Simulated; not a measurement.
# O2S2Pr2Cu2P2Os2Be2, PBE: a self-consistent calculation at fixed positions

Program: an electronic-structure code (development build), plane waves with its own PAW datasets. The cell is a stack of two films. It was generated, and needn't be a real material.

## Input

Lengths are in Å, energies in eV and positions fractional. Keys for the starting density, mixing and convergence are left out.

```yaml
crystal:
  lattice:
    - [7.477098, 0.092684, -0.123724]
    - [0.048585, 3.795734, -0.044636]
    - [-0.140981, -0.097028, 8.359916]
  atoms:
    - { symbol: O, position: [0.642902, 0.965308, 0.148576] }
    - { symbol: O, position: [0.632467, 0.450986, 0.398097] }
    - { symbol: S, position: [0.268052, 0.417919, 0.132126] }
    - { symbol: S, position: [0.97689, 0.927628, 0.430107] }
    - { symbol: Pr, position: [0.796121, 0.446938, 0.160537] }
    - { symbol: Pr, position: [0.480214, 0.923377, 0.412163] }
    - { symbol: Cu, position: [0.111169, 0.885702, 0.163118] }
    - { symbol: Cu, position: [0.119407, 0.361103, 0.417337] }
    - { symbol: P, position: [0.287654, 0.683283, 0.891186] }
    - { symbol: P, position: [0.707169, 0.18873, 0.674198] }
    - { symbol: Os, position: [0.836837, 0.708627, 0.859842] }
    - { symbol: Os, position: [0.115085, 0.209963, 0.681645] }
    - { symbol: Be, position: [0.476658, 0.680578, 0.691824] }
    - { symbol: Be, position: [0.49695, 0.185152, 0.905084] }
kpoints:
  mp_grid: { grid: [3, 5, 2], shift: [0.5, 0.5, 0.5] }
magnetization:
  spin_polarized: false
scf:
  occupations: { method: fermi_dirac }
  lower_state_search: "off"
hamiltonian:
  pseudopotentials: { kind: paw }
  xc: pbe
basis:
  ecutwfc: 420
```

## Result

- Free energy: -54520.8232 eV per cell, -3894.3445 eV per atom (its zero depends on the PAW datasets)
- Energy extrapolated to zero smearing: -54520.3972 eV per cell
- Valence electrons: 134
- k-points at the start of the run: 15
- Spin: not polarised

Electrons near each atom are the smooth valence density's integral over a sphere (radii in Å: O 0.95, S 1.32, Pr 1.40, Cu 1.40, P 1.39, Os 1.40, Be 1.31). The spheres may overlap, only waves up to 11 Å⁻¹ are summed, and the values aren't ionic charges.

| Atom | Electrons |
|---|---|
| O 1 | 5.63 |
| O 2 | 5.67 |
| S 3 | 5.51 |
| S 4 | 5.62 |
| Pr 5 | 10.64 |
| Pr 6 | 10.58 |
| Cu 7 | 18.80 |
| Cu 8 | 19.20 |
| P 9 | 4.49 |
| P 10 | 4.37 |
| Os 11 | 14.47 |
| Os 12 | 14.44 |
| Be 13 | 1.75 |
| Be 14 | 1.43 |

Long-wave Fourier components of the smooth valence density, as its integral over the cell times exp(-iG·r), in electrons:

| h k l | d, Å | Re | Im |
|---|---|---|---|
| 0 0 1 | 8.355 | -7.04 | -20.6 |
| 1 0 0 | 7.472 | 29.5 | -7.86 |
| 1 0 -1 | 5.663 | 8.28 | 13.2 |
| 1 0 1 | 5.481 | -5.33 | 12.1 |
| 0 0 2 | 4.177 | -8.35 | 1.89 |
| 0 1 0 | 3.794 | 1.30 | -1.24 |
| 2 0 0 | 3.736 | -3.37 | -34.6 |
| 1 0 -2 | 3.699 | -0.68 | 4.61 |
| 1 0 2 | 3.596 | -13.8 | -9.24 |
| 0 1 -1 | 3.485 | 0.96 | 26.3 |
| 2 0 -1 | 3.453 | 2.82 | 21.9 |
| 0 1 1 | 3.425 | 8.39 | 20.8 |
| 1 1 0 | 3.417 | -13.7 | -11.1 |
| 2 0 1 | 3.369 | -36.6 | 14.0 |

This state isn't known to be the ground state.
